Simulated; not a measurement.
# RbClO4Se4Al2Cd, r2SCAN: a self-consistent calculation at fixed positions

Program: an electronic-structure code (development build), plane waves with its own PAW datasets. The cell is a stack of two films. It was generated, and needn't be a real material.

## Input

Lengths are in Å, energies in eV and positions fractional. Keys for the starting density, mixing and convergence are left out.

```yaml
crystal:
  lattice:
    - [5.500026, 0.011829, 0.002331]
    - [-0.011829, -5.589723, -0.005568]
    - [0.004189, 0.010005, 9.955019]
  atoms:
    - { symbol: Rb, position: [0.92907, 0.592564, 0.185614] }
    - { symbol: Cl, position: [0.423064, 0.108001, 0.183801] }
    - { symbol: O, position: [0.674807, 0.081596, 0.275417] }
    - { symbol: O, position: [0.434571, 0.839816, 0.088466] }
    - { symbol: O, position: [0.419048, 0.345524, 0.082244] }
    - { symbol: O, position: [0.168218, 0.083256, 0.269999] }
    - { symbol: Se, position: [0.691629, 0.829986, 0.465745] }
    - { symbol: Se, position: [0.700266, 0.270558, 0.779069] }
    - { symbol: Se, position: [0.163484, 0.274702, 0.471907] }
    - { symbol: Se, position: [0.167053, 0.821185, 0.76748] }
    - { symbol: Al, position: [0.942369, 0.563329, 0.910073] }
    - { symbol: Al, position: [0.915422, 0.055198, 0.618706] }
    - { symbol: Cd, position: [0.439197, 0.549283, 0.614824] }
kpoints:
  mp_grid: { grid: [4, 3, 2], shift: [0.5, 0.5, 0.0] }
magnetization:
  spin_polarized: false
scf:
  occupations: { method: fermi_dirac, width: 0.03 }
  lower_state_search: "off"
hamiltonian:
  pseudopotentials: { kind: paw }
  xc: r2scan
basis:
  ecutwfc: 500
```

## Result

- Free energy: -37887.4616 eV per cell, -2914.4201 eV per atom (its zero depends on the PAW datasets)
- Energy extrapolated to zero smearing: -37887.4555 eV per cell
- Valence electrons: 130
- k-points at the start of the run: 12
- Spin: not polarised

Electrons near each atom are the smooth valence density's integral over a sphere (radii in Å: Rb 1.40, Cl 1.28, O 0.95, Se 1.40, Al 1.40, Cd 1.40). The spheres may overlap, only waves up to 11 Å⁻¹ are summed, and the values aren't ionic charges.

| Atom | Electrons |
|---|---|
| Rb 1 | 7.47 |
| Cl 2 | 7.49 |
| O 3 | 5.57 |
| O 4 | 5.48 |
| O 5 | 5.56 |
| O 6 | 5.61 |
| Se 7 | 15.06 |
| Se 8 | 15.13 |
| Se 9 | 15.05 |
| Se 10 | 15.15 |
| Al 11 | 1.86 |
| Al 12 | 2.39 |
| Cd 13 | 18.79 |

Long-wave Fourier components of the smooth valence density, as its integral over the cell times exp(-iG·r), in electrons:

| h k l | d, Å | Re | Im |
|---|---|---|---|
| 0 0 1 | 9.955 | -25.6 | 9.15 |
| 0 1 0 | 5.590 | 0.28 | -2.34 |
| 1 0 0 | 5.500 | -16.5 | -7.07 |
| 0 0 2 | 4.978 | -10.8 | -13.6 |
| 0 1 -1 | 4.878 | 10.6 | 13.4 |
| 0 1 1 | 4.870 | -2.69 | -16.7 |
| 1 0 1 | 4.816 | 2.95 | -2.31 |
| 1 0 -1 | 4.812 | 0.70 | 3.28 |
| 1 -1 0 | 3.929 | 6.86 | 4.11 |
| 1 1 0 | 3.912 | 6.60 | 3.02 |
| 0 1 -2 | 3.721 | -17.1 | -14.8 |
| 0 1 2 | 3.714 | -2.03 | 22.3 |
| 1 0 2 | 3.692 | -19.6 | 18.0 |
| 1 0 -2 | 3.689 | 4.97 | -24.0 |

This state isn't known to be the ground state.
